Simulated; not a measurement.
# V2Cu2Si2, a composed functional: a self-consistent calculation at fixed positions

Program: an electronic-structure code (development build), plane waves with its own PAW datasets. The cell is a known structure type with other elements put in, at an estimated volume. It was generated, and needn't be a real material.

## Input

Lengths are in Å, energies in eV and positions fractional. Keys for the starting density, mixing and convergence are left out.

```yaml
crystal:
  lattice:
    - [3.822954, 0.0, 0.0]
    - [-1.911477, 3.310776, 0.0]
    - [0.0, 0.0, 7.308878]
  atoms:
    - { symbol: V, position: [0.0, 0.0, 0.0] }
    - { symbol: V, position: [0.0, 0.0, 0.5] }
    - { symbol: Cu, position: [0.3333, 0.6667, 0.25] }
    - { symbol: Cu, position: [0.6666, 0.3333, 0.75] }
    - { symbol: Si, position: [0.3333, 0.6667, 0.75] }
    - { symbol: Si, position: [0.6666, 0.3333, 0.25] }
kpoints:
  mp_grid: { grid: [5, 5, 3], shift: [0.0, 0.0, 0.0] }
magnetization:
  spin_polarized: false
scf:
  occupations: { method: fermi_dirac }
  lower_state_search: "off"
hamiltonian:
  pseudopotentials: { kind: paw }
  xc: { exchange: r2scan, correlation: pbe }
basis:
  ecutwfc: 500
```

## Result

- Free energy: -20371.7435 eV per cell, -3395.2906 eV per atom (its zero depends on the PAW datasets)
- Energy extrapolated to zero smearing: -20371.6693 eV per cell
- Valence electrons: 72
- k-points at the start of the run: 18
- Spin: not polarised

Electrons near each atom are the smooth valence density's integral over a sphere (radii in Å: V 1.40, Cu 1.40, Si 1.40). The spheres may overlap, only waves up to 11 Å⁻¹ are summed, and the values aren't ionic charges.

| Atom | Electrons |
|---|---|
| V 1 | 11.69 |
| V 2 | 11.69 |
| Cu 3 | 19.14 |
| Cu 4 | 19.14 |
| Si 5 | 3.70 |
| Si 6 | 3.70 |

Long-wave Fourier components of the smooth valence density, as its integral over the cell times exp(-iG·r), in electrons:

| h k l | d, Å | Re | Im |
|---|---|---|---|
| 0 0 2 | 3.654 | -16.1 | 0.00 |
| 0 1 0 | 3.311 | 1.04 | 0.00 |
| 1 0 0 | 3.311 | 1.04 | -0.01 |
| 1 -1 0 | 3.311 | 1.04 | -0.01 |
| 0 1 1 | 3.016 | 23.4 | 0.00 |
| 0 1 -1 | 3.016 | -23.4 | 0.00 |
| 1 0 1 | 3.016 | -23.4 | -0.01 |
| 1 0 -1 | 3.016 | 23.4 | 0.01 |
| 1 -1 1 | 3.016 | 23.4 | 0.01 |
| 1 -1 -1 | 3.016 | -23.4 | -0.01 |
| 0 1 2 | 2.454 | 27.5 | 0.00 |
| 0 1 -2 | 2.454 | 27.5 | 0.00 |
| 1 0 2 | 2.454 | 27.5 | 0.00 |
| 1 0 -2 | 2.454 | 27.5 | 0.00 |

This state isn't known to be the ground state.
